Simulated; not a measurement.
# Ni2O4H2, LDA: a self-consistent calculation at fixed positions

Program: an electronic-structure code (development build), plane waves with its own PAW datasets. The cell is a known structure type with other elements put in, at an estimated volume. It was generated, and needn't be a real material.

## Input

Lengths are in Å, energies in eV and positions fractional. Keys for the starting density, mixing and convergence are left out.

```yaml
crystal:
  lattice:
    - [-3.82506156, 0.0, 0.0]
    - [0.0, 0.0, 3.02446658]
    - [0.0, 6.18236566, 1.51223329]
  atoms:
    - { symbol: Ni, position: [0.75, 0.322, 0.356], spin: 2, spin_axis: [0.0, 0.97136, 0.2376] }
    - { symbol: Ni, position: [0.25, 0.678, 0.644], spin: -2, spin_axis: [0.0, 0.97136, 0.2376] }
    - { symbol: O, position: [0.75, 0.718, 0.564] }
    - { symbol: O, position: [0.25, 0.282, 0.436] }
    - { symbol: O, position: [0.75, 0.925, 0.15] }
    - { symbol: O, position: [0.25, 0.075, 0.85] }
    - { symbol: H, position: [0.0, 0.0, 0.0] }
    - { symbol: H, position: [0.5, 0.0, 0.0] }
kpoints:
  mp_grid: { grid: [5, 6, 3], shift: [0.5, 0.5, 0.5] }
magnetization:
  noncollinear: true
  spin_orbit: false
scf:
  occupations: { method: fermi_dirac }
hamiltonian:
  pseudopotentials: { kind: paw }
  xc: lda
basis:
  ecutwfc: 420
```

## Result

- Free energy: -13795.2373 eV per cell, -1724.4047 eV per atom (its zero depends on the PAW datasets)
- Energy extrapolated to zero smearing: -13795.1791 eV per cell
- Valence electrons: 62
- k-points at the start of the run: 27
- Spin: spinor wavefunctions
- Total spin moment of the cell: about (0.0, 0.0, 0.0) μB

Electrons near each atom are the smooth valence density's integral over a sphere (radii in Å: Ni 1.38, O 0.95, H 0.66). The spheres may overlap, only waves up to 11 Å⁻¹ are summed, and the values aren't ionic charges. The spin moments are the program's own, under a smooth weight round each atom that overlaps its neighbours', so an atom can show some of a neighbour's spin and they needn't add up to the total.

| Atom | Electrons | Spin moment (x, y, z), μB |
|---|---|---|
| Ni 1 | 18.20 | 0.00, 0.34, 0.08 |
| Ni 2 | 18.20 | 0.00, -0.34, -0.08 |
| O 3 | 5.57 | 0.00, 0.01, 0.00 |
| O 4 | 5.57 | 0.00, -0.01, 0.00 |
| O 5 | 5.64 | 0.00, 0.06, 0.01 |
| O 6 | 5.64 | 0.00, -0.06, -0.01 |
| H 7 | 0.62 | 0.00, 0.00, 0.00 |
| H 8 | 0.62 | 0.00, 0.00, 0.00 |

Long-wave Fourier components of the smooth valence density, as its integral over the cell times exp(-iG·r), in electrons:

| h k l | d, Å | Re | Im |
|---|---|---|---|
| 0 0 1 | 6.182 | -22.5 | 0.00 |
| 1 0 1 | 3.253 | 25.8 | 0.00 |
| 1 0 -1 | 3.253 | -25.8 | 0.00 |
| 0 0 2 | 3.091 | -2.03 | 0.00 |
| 0 1 0 | 2.938 | -4.61 | 0.00 |
| 0 1 1 | 2.938 | -4.61 | 0.00 |
| 0 1 2 | 2.438 | 29.7 | 0.00 |
| 0 1 -1 | 2.438 | 29.7 | 0.00 |
| 1 0 2 | 2.404 | -10.9 | 0.00 |
| 1 0 -2 | 2.404 | 10.9 | 0.00 |
| 1 1 0 | 2.330 | 10.8 | 0.00 |
| 1 1 1 | 2.330 | -10.8 | 0.00 |
| 1 -1 0 | 2.330 | -10.8 | 0.00 |
| 1 -1 -1 | 2.330 | 10.8 | 0.00 |

This state isn't known to be the ground state.
